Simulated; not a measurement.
# O2Cl2Ti2, r2SCAN with spin-orbit coupling: a self-consistent calculation at fixed positions

Program: an electronic-structure code (development build), plane waves with its own PAW datasets. The cell matches entry 1534961 of the Crystallography Open Database, at 1.024 times its volume per atom.

## Input

Lengths are in Å, energies in eV and positions fractional. Keys for the starting density, mixing and convergence are left out.

```yaml
crystal:
  lattice:
    - [3.815949, 0.0, 0.0]
    - [0.0, 3.387587, 0.0]
    - [0.0, 0.0, 8.10864]
  atoms:
    - { symbol: O, position: [0.75, 0.75, 0.9446] }
    - { symbol: O, position: [0.25, 0.25, 0.0554] }
    - { symbol: Cl, position: [0.25, 0.25, 0.66804] }
    - { symbol: Cl, position: [0.75, 0.75, 0.33196] }
    - { symbol: Ti, position: [0.25, 0.75, 0.88068], spin: 1, spin_axis: [0.0, 0.0, 1.0] }
    - { symbol: Ti, position: [0.75, 0.25, 0.11932], spin: 1, spin_axis: [0.0, 0.0, 1.0] }
kpoints:
  mp_grid: { grid: [5, 5, 3], shift: [0.5, 0.0, 0.5] }
magnetization:
  noncollinear: true
  spin_orbit: true
scf:
  occupations: { method: fermi_dirac, width: 0.0189 }
hamiltonian:
  pseudopotentials: { kind: paw_fr }
  xc: r2scan
basis:
  ecutwfc: 500
```

## Result

- Free energy: -8321.1150 eV per cell, -1386.8525 eV per atom (its zero depends on the PAW datasets)
- Energy extrapolated to zero smearing: -8321.1149 eV per cell
- Valence electrons: 50
- k-points at the start of the run: 18
- Spin: spinor wavefunctions
- Total spin moment of the cell: about (0.0, 0.0, 2.0) μB

Electrons near each atom are the smooth valence density's integral over a sphere (radii in Å: O 0.95, Cl 1.28, Ti 1.40). The spheres may overlap, only waves up to 11 Å⁻¹ are summed, and the values aren't ionic charges. The spin moments are the program's own, under a smooth weight round each atom that overlaps its neighbours', so an atom can show some of a neighbour's spin and they needn't add up to the total.

| Atom | Electrons | Spin moment (x, y, z), μB |
|---|---|---|
| O 1 | 5.78 | 0.00, 0.00, 0.10 |
| O 2 | 5.78 | 0.00, 0.00, 0.10 |
| Cl 3 | 6.28 | 0.00, 0.00, 0.03 |
| Cl 4 | 6.28 | 0.00, 0.00, 0.03 |
| Ti 5 | 11.19 | 0.00, 0.00, 0.81 |
| Ti 6 | 11.19 | 0.00, 0.00, 0.81 |

Long-wave Fourier components of the smooth valence density, as its integral over the cell times exp(-iG·r), in electrons:

| h k l | d, Å | Re | Im |
|---|---|---|---|
| 0 0 1 | 8.109 | 20.5 | 0.00 |
| 0 0 2 | 4.054 | 4.21 | 0.00 |
| 1 0 1 | 3.453 | 14.8 | 0.00 |
| 1 0 -1 | 3.453 | -14.8 | 0.00 |
| 0 1 1 | 3.126 | -6.70 | 0.00 |
| 0 1 -1 | 3.126 | 6.70 | 0.00 |
| 1 0 2 | 2.779 | 2.85 | 0.00 |
| 1 0 -2 | 2.779 | -2.85 | 0.00 |
| 0 0 3 | 2.703 | 1.92 | 0.00 |
| 0 1 2 | 2.600 | -22.6 | 0.00 |
| 0 1 -2 | 2.600 | 22.6 | 0.00 |
| 1 1 0 | 2.533 | -0.64 | 0.00 |
| 1 -1 0 | 2.533 | 0.64 | 0.00 |
| 1 1 1 | 2.418 | 3.91 | 0.00 |

This state isn't known to be the ground state.
